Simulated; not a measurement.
# Sb3CuHf2, HSE06: a self-consistent calculation at fixed positions

Program: an electronic-structure code (development build), plane waves with its own PAW datasets. The cell is strained, with displaced atoms. It was generated, and needn't be a real material.

## Input

Lengths are in Å, energies in eV and positions fractional. Keys for the starting density, mixing and convergence are left out.

```yaml
crystal:
  lattice:
    - [3.996208, -0.008583, -0.008087]
    - [-0.008583, 4.001459, -0.000212]
    - [-0.017724, -0.000464, 8.764832]
  atoms:
    - { symbol: Sb, position: [0.486235, 0.529957, 0.002144] }
    - { symbol: Cu, position: [0.984419, 0.975297, 0.985475], spin: 1.0 }
    - { symbol: Hf, position: [0.038541, 0.541412, 0.729826] }
    - { symbol: Hf, position: [0.533378, 0.943089, 0.264137] }
    - { symbol: Sb, position: [0.029168, 0.518299, 0.394225] }
    - { symbol: Sb, position: [0.477673, 0.969538, 0.638183] }
kpoints:
  mp_grid: { grid: [3, 3, 1], shift: [0, 0, 0] }
magnetization:
  spin_polarized: true
scf:
  occupations: { method: fermi_dirac, width: 0.0428 }
hamiltonian:
  pseudopotentials: { kind: paw }
  xc: hse06
basis:
  ecutwfc: 420
```

## Result

The hybrid ran on the mesh above. Its free energy and density were then corrected to a 5×5×2 mesh, by adding the change that a PBE run showed between the two meshes.

- Free energy: -57535.0717 eV per cell, -9589.1786 eV per atom (its zero depends on the PAW datasets)
- Valence electrons: 116
- k-points at the start of the run: 5
- Spin: collinear
- Total spin moment of the cell: about 0.3 μB

Electrons near each atom are the smooth valence density's integral over a sphere (radii in Å: Sb 1.40, Cu 1.40, Hf 1.40). The spheres may overlap, only waves up to 11 Å⁻¹ are summed, and the values aren't ionic charges. The spin moments are the program's own, from other spheres that don't overlap.

| Atom | Electrons | Spin moment, μB |
|---|---|---|
| Sb 1 | 13.23 | 0.07 |
| Cu 2 | 18.43 | 0.10 |
| Hf 3 | 23.94 | 0.08 |
| Hf 4 | 23.76 | 0.06 |
| Sb 5 | 13.23 | -0.01 |
| Sb 6 | 13.31 | 0.00 |

Long-wave Fourier components of the smooth valence density, as its integral over the cell times exp(-iG·r), in electrons:

| h k l | d, Å | Re | Im |
|---|---|---|---|
| 0 0 1 | 8.765 | 6.93 | 3.43 |
| 0 0 2 | 4.382 | -12.4 | 0.97 |
| 0 1 0 | 4.001 | 4.50 | 20.3 |
| 1 0 0 | 3.996 | 5.11 | -3.54 |
| 1 0 -1 | 3.642 | -5.16 | -21.7 |
| 0 1 -1 | 3.640 | 6.87 | 21.9 |
| 0 1 1 | 3.640 | 8.55 | -20.0 |
| 1 0 1 | 3.631 | 11.7 | 28.2 |
| 1 0 -2 | 2.959 | 11.0 | -11.7 |
| 0 1 -2 | 2.955 | 1.90 | 0.70 |
| 0 1 2 | 2.955 | 2.62 | -13.5 |
| 1 0 2 | 2.947 | 7.75 | 13.6 |
| 0 0 3 | 2.922 | 44.5 | 0.69 |
| 1 -1 0 | 2.834 | -25.2 | 11.1 |

This state isn't known to be the ground state.
